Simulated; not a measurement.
# Cu2Al2Br8, PBE: a self-consistent calculation at fixed positions

Program: an electronic-structure code (development build), plane waves with its own PAW datasets. The cell matches entry 4322712 of the Crystallography Open Database, at 1.022 times its volume per atom.

## Input

Lengths are in Å, energies in eV and positions fractional. Keys for the starting density, mixing and convergence are left out.

```yaml
crystal:
  lattice:
    - [5.773364, 0.0, 0.0]
    - [0.0, 5.773364, 0.0]
    - [0.0, 0.0, 10.68094]
  atoms:
    - { symbol: Cu, position: [0.5, 0.5, 0.5] }
    - { symbol: Cu, position: [0.5, 0.5, 0.0] }
    - { symbol: Al, position: [0.5, 0.0, 0.25] }
    - { symbol: Al, position: [0.0, 0.5, 0.75] }
    - { symbol: Br, position: [0.74091, 0.22883, 0.37257] }
    - { symbol: Br, position: [0.22883, 0.25909, 0.62743] }
    - { symbol: Br, position: [0.25909, 0.77117, 0.37257] }
    - { symbol: Br, position: [0.77117, 0.74091, 0.62743] }
    - { symbol: Br, position: [0.74091, 0.77117, 0.12743] }
    - { symbol: Br, position: [0.22883, 0.74091, 0.87257] }
    - { symbol: Br, position: [0.25909, 0.22883, 0.12743] }
    - { symbol: Br, position: [0.77117, 0.25909, 0.87257] }
kpoints:
  mp_grid: { grid: [3, 3, 2], shift: [0.5, 0.5, 0.0] }
magnetization:
  spin_polarized: false
scf:
  occupations: { method: fermi_dirac }
  lower_state_search: "off"
hamiltonian:
  pseudopotentials: { kind: paw }
  xc: pbe
basis:
  ecutwfc: 420
```

## Result

- Free energy: -36601.0070 eV per cell, -3050.0839 eV per atom (its zero depends on the PAW datasets)
- Energy extrapolated to zero smearing: -36601.0070 eV per cell
- Valence electrons: 100
- k-points at the start of the run: 6
- Spin: not polarised

Electrons near each atom are the smooth valence density's integral over a sphere (radii in Å: Cu 1.40, Al 1.40, Br 1.40). The spheres may overlap, only waves up to 11 Å⁻¹ are summed, and the values aren't ionic charges.

| Atom | Electrons |
|---|---|
| Cu 1 | 18.36 |
| Cu 2 | 18.36 |
| Al 3 | 2.39 |
| Al 4 | 2.39 |
| Br 5 | 6.15 |
| Br 6 | 6.15 |
| Br 7 | 6.15 |
| Br 8 | 6.15 |
| Br 9 | 6.15 |
| Br 10 | 6.15 |
| Br 11 | 6.15 |
| Br 12 | 6.15 |

Long-wave Fourier components of the smooth valence density, as its integral over the cell times exp(-iG·r), in electrons:

| h k l | d, Å | Re | Im |
|---|---|---|---|
| 0 1 0 | 5.773 | -33.3 | 0.00 |
| 1 0 0 | 5.773 | -33.3 | 0.00 |
| 0 0 2 | 5.340 | 29.8 | 0.00 |
| 0 1 1 | 5.079 | 0.00 | -5.83 |
| 0 1 -1 | 5.079 | 0.00 | 5.83 |
| 1 0 1 | 5.079 | 0.00 | 5.83 |
| 1 0 -1 | 5.079 | 0.00 | -5.83 |
| 1 1 0 | 4.082 | 30.2 | 0.00 |
| 1 -1 0 | 4.082 | 30.2 | 0.00 |
| 0 1 2 | 3.920 | -32.0 | 0.00 |
| 0 1 -2 | 3.920 | -32.0 | 0.00 |
| 1 0 2 | 3.920 | -32.0 | 0.00 |
| 1 0 -2 | 3.920 | -32.0 | 0.00 |
| 1 1 2 | 3.243 | 31.3 | 25.8 |

This state isn't known to be the ground state.
